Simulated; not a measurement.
# O2LiCr, a composed functional: a self-consistent calculation at fixed positions

Program: an electronic-structure code (development build), plane waves with its own PAW datasets. The cell matches entry 1532839 of the Crystallography Open Database, at 1.048 times its volume per atom.

## Input

Lengths are in Å, energies in eV and positions fractional. Keys for the starting density, mixing and convergence are left out.

```yaml
crystal:
  lattice:
    - [2.94702, 0.0, 0.0]
    - [-1.47351, 2.552195, 0.0]
    - [0.0, -1.70146, 4.88668]
  atoms:
    - { symbol: O, position: [0.2416, 0.4832, 0.7248] }
    - { symbol: O, position: [0.7584, 0.5168, 0.2752] }
    - { symbol: Li, position: [0.0, 0.0, 0.0] }
    - { symbol: Cr, position: [0.5, 0.0, 0.5], spin: 3.0 }
kpoints:
  mp_grid: { grid: [4, 5, 2], shift: [0, 0, 0] }
magnetization:
  spin_polarized: true
scf:
  occupations: { method: fermi_dirac, width: 0.0826 }
hamiltonian:
  pseudopotentials: { kind: paw }
  xc:
    exchange: hjs_pbesol
    correlation: pbesol
    exx: { coeff: 0.242, omega: 0.178 }
basis:
  ecutwfc: 420
```

## Result

The hybrid ran on the mesh above. Its free energy and density were then corrected to a 7×7×4 mesh, by adding the change that a PBEsol run showed between the two meshes.

- Free energy: -4689.0648 eV per cell, -1172.2662 eV per atom (its zero depends on the PAW datasets)
- Valence electrons: 29
- Spin: collinear
- Total spin moment of the cell: about 3.0 μB

Electrons near each atom are the smooth valence density's integral over a sphere (radii in Å: O 0.95, Li 1.40, Cr 1.40). The spheres may overlap, only waves up to 11 Å⁻¹ are summed, and the values aren't ionic charges. The spin moments are the program's own, from other spheres that don't overlap.

| Atom | Electrons | Spin moment, μB |
|---|---|---|
| O 1 | 5.75 | 0.01 |
| O 2 | 5.75 | 0.01 |
| Li 3 | 3.14 | 0.00 |
| Cr 4 | 13.92 | 2.50 |

Long-wave Fourier components of the smooth valence density, as its integral over the cell times exp(-iG·r), in electrons:

| h k l | d, Å | Re | Im |
|---|---|---|---|
| 0 0 1 | 4.887 | -11.0 | 0.00 |
| 0 1 -1 | 2.514 | -6.06 | 0.00 |
| 1 0 0 | 2.514 | -6.06 | 0.00 |
| 1 -1 0 | 2.514 | -6.06 | 0.00 |
| 0 0 2 | 2.443 | 2.39 | 0.00 |
| 0 1 0 | 2.410 | 2.02 | 0.00 |
| 1 0 -1 | 2.410 | 2.02 | 0.00 |
| 1 -1 1 | 2.410 | 2.02 | 0.00 |
| 0 1 -2 | 2.094 | 14.8 | 0.00 |
| 1 0 1 | 2.094 | 14.8 | 0.00 |
| 1 -1 -1 | 2.094 | 14.8 | 0.00 |
| 0 1 1 | 1.925 | -3.40 | 0.00 |
| 1 0 -2 | 1.925 | -3.40 | 0.00 |
| 1 -1 2 | 1.925 | -3.40 | 0.00 |

This state isn't known to be the ground state.
